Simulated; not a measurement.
# Cl2Y2, PBEsol: a self-consistent calculation at fixed positions

Program: an electronic-structure code (development build), plane waves with its own PAW datasets. The cell matches entry 4344519 of the Crystallography Open Database, at 0.982 times its volume per atom.

## Input

Lengths are in Å, energies in eV and positions fractional. Keys for the starting density, mixing and convergence are left out.

```yaml
crystal:
  lattice:
    - [3.730166, 0.0, 0.0]
    - [-1.865083, 3.230421, 0.0]
    - [0.0, -2.153611, 9.120878]
  atoms:
    - { symbol: Cl, position: [0.3883, 0.7766, 0.1649] }
    - { symbol: Cl, position: [0.6117, 0.2234, 0.8351] }
    - { symbol: "Y", position: [0.21683, 0.43366, 0.65049] }
    - { symbol: "Y", position: [0.78317, 0.56634, 0.34951] }
kpoints:
  mp_grid: { grid: [6, 6, 2], shift: [0.0, 0.5, 0.5] }
magnetization:
  spin_polarized: false
scf:
  occupations: { method: fermi_dirac }
  lower_state_search: "off"
hamiltonian:
  pseudopotentials: { kind: paw }
  xc: pbesol
basis:
  ecutwfc: 420
```

## Result

- Free energy: -9717.7815 eV per cell, -2429.4454 eV per atom (its zero depends on the PAW datasets)
- Energy extrapolated to zero smearing: -9717.6852 eV per cell
- Valence electrons: 36
- k-points at the start of the run: 21
- Spin: not polarised

Electrons near each atom are the smooth valence density's integral over a sphere (radii in Å: Cl 1.28, Y 1.40). The spheres may overlap, only waves up to 11 Å⁻¹ are summed, and the values aren't ionic charges.

| Atom | Electrons |
|---|---|
| Cl 1 | 6.24 |
| Cl 2 | 6.24 |
| Y 3 | 8.85 |
| Y 4 | 8.85 |

Long-wave Fourier components of the smooth valence density, as its integral over the cell times exp(-iG·r), in electrons:

| h k l | d, Å | Re | Im |
|---|---|---|---|
| 0 0 1 | 9.121 | -5.04 | 0.00 |
| 0 0 2 | 4.560 | -9.49 | 0.00 |
| 0 1 -1 | 3.208 | -3.52 | 0.00 |
| 1 0 0 | 3.208 | -3.52 | 0.00 |
| 1 -1 0 | 3.208 | -3.52 | 0.00 |
| 0 1 0 | 3.144 | -8.74 | 0.00 |
| 1 0 -1 | 3.144 | -8.74 | 0.00 |
| 1 -1 1 | 3.144 | -8.74 | 0.00 |
| 0 0 3 | 3.040 | 2.95 | 0.00 |
| 0 1 -2 | 2.921 | 0.44 | 0.00 |
| 1 0 1 | 2.921 | 0.44 | 0.00 |
| 1 -1 -1 | 2.921 | 0.44 | 0.00 |
| 0 1 1 | 2.782 | 14.0 | 0.00 |
| 1 0 -2 | 2.782 | 14.0 | 0.00 |

This state isn't known to be the ground state.
